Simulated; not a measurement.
# Sb2Si, r2SCAN0: a self-consistent calculation at fixed positions

Program: an electronic-structure code (development build), plane waves with its own PAW datasets. The cell is a known structure type with other elements put in, then strained and with its atoms displaced. It was generated, and needn't be a real material.

## Input

Lengths are in Å, energies in eV and positions fractional. Keys for the starting density, mixing and convergence are left out.

```yaml
crystal:
  lattice:
    - [4.12326, -0.017276, 0.067335]
    - [-2.076591, 3.60411, -0.062793]
    - [0.078253, -0.039084, 4.831229]
  atoms:
    - { symbol: Sb, position: [0.320685, 0.723905, 0.52141] }
    - { symbol: Sb, position: [0.708296, 0.451211, 0.523027] }
    - { symbol: Si, position: [0.032374, 0.012901, 0.01364] }
kpoints:
  mp_grid: { grid: [3, 3, 2], shift: [0, 0, 0] }
magnetization:
  spin_polarized: false
scf:
  occupations: { method: gaussian, width: 0.0196 }
hamiltonian:
  pseudopotentials: { kind: paw }
  xc: r2scan0
basis:
  ecutwfc: 500
```

## Result

The hybrid ran on the mesh above. Its free energy and density were then corrected to a 5×5×4 mesh, by adding the change that an r2SCAN run showed between the two meshes.

- Free energy: -13628.6378 eV per cell, -4542.8793 eV per atom (its zero depends on the PAW datasets)
- Valence electrons: 34
- k-points at the start of the run: 10
- Spin: not polarised

Electrons near each atom are the smooth valence density's integral over a sphere (radii in Å: Sb 1.40, Si 1.40). The spheres may overlap, only waves up to 11 Å⁻¹ are summed, and the values aren't ionic charges.

| Atom | Electrons |
|---|---|
| Sb 1 | 13.79 |
| Sb 2 | 13.81 |
| Si 3 | 2.73 |

Long-wave Fourier components of the smooth valence density, as its integral over the cell times exp(-iG·r), in electrons:

| h k l | d, Å | Re | Im |
|---|---|---|---|
| 0 0 1 | 4.829 | -21.1 | 3.12 |
| 0 1 0 | 3.595 | -9.79 | 6.83 |
| 1 -1 0 | 3.588 | -7.27 | -4.56 |
| 1 0 0 | 3.563 | -5.46 | 0.30 |
| 1 -1 1 | 2.931 | 8.89 | 2.49 |
| 0 1 -1 | 2.906 | 11.1 | -4.48 |
| 1 0 1 | 2.895 | 6.51 | -1.58 |
| 0 1 1 | 2.862 | 9.47 | -7.27 |
| 1 0 -1 | 2.840 | 6.70 | 0.18 |
| 1 -1 -1 | 2.831 | 7.47 | 4.55 |
| 0 0 2 | 2.414 | 14.2 | -3.97 |
| 1 -2 0 | 2.079 | 6.44 | 10.1 |
| 1 1 0 | 2.065 | 9.18 | -6.83 |
| 2 -1 0 | 2.061 | 11.2 | 4.32 |

This state isn't known to be the ground state.
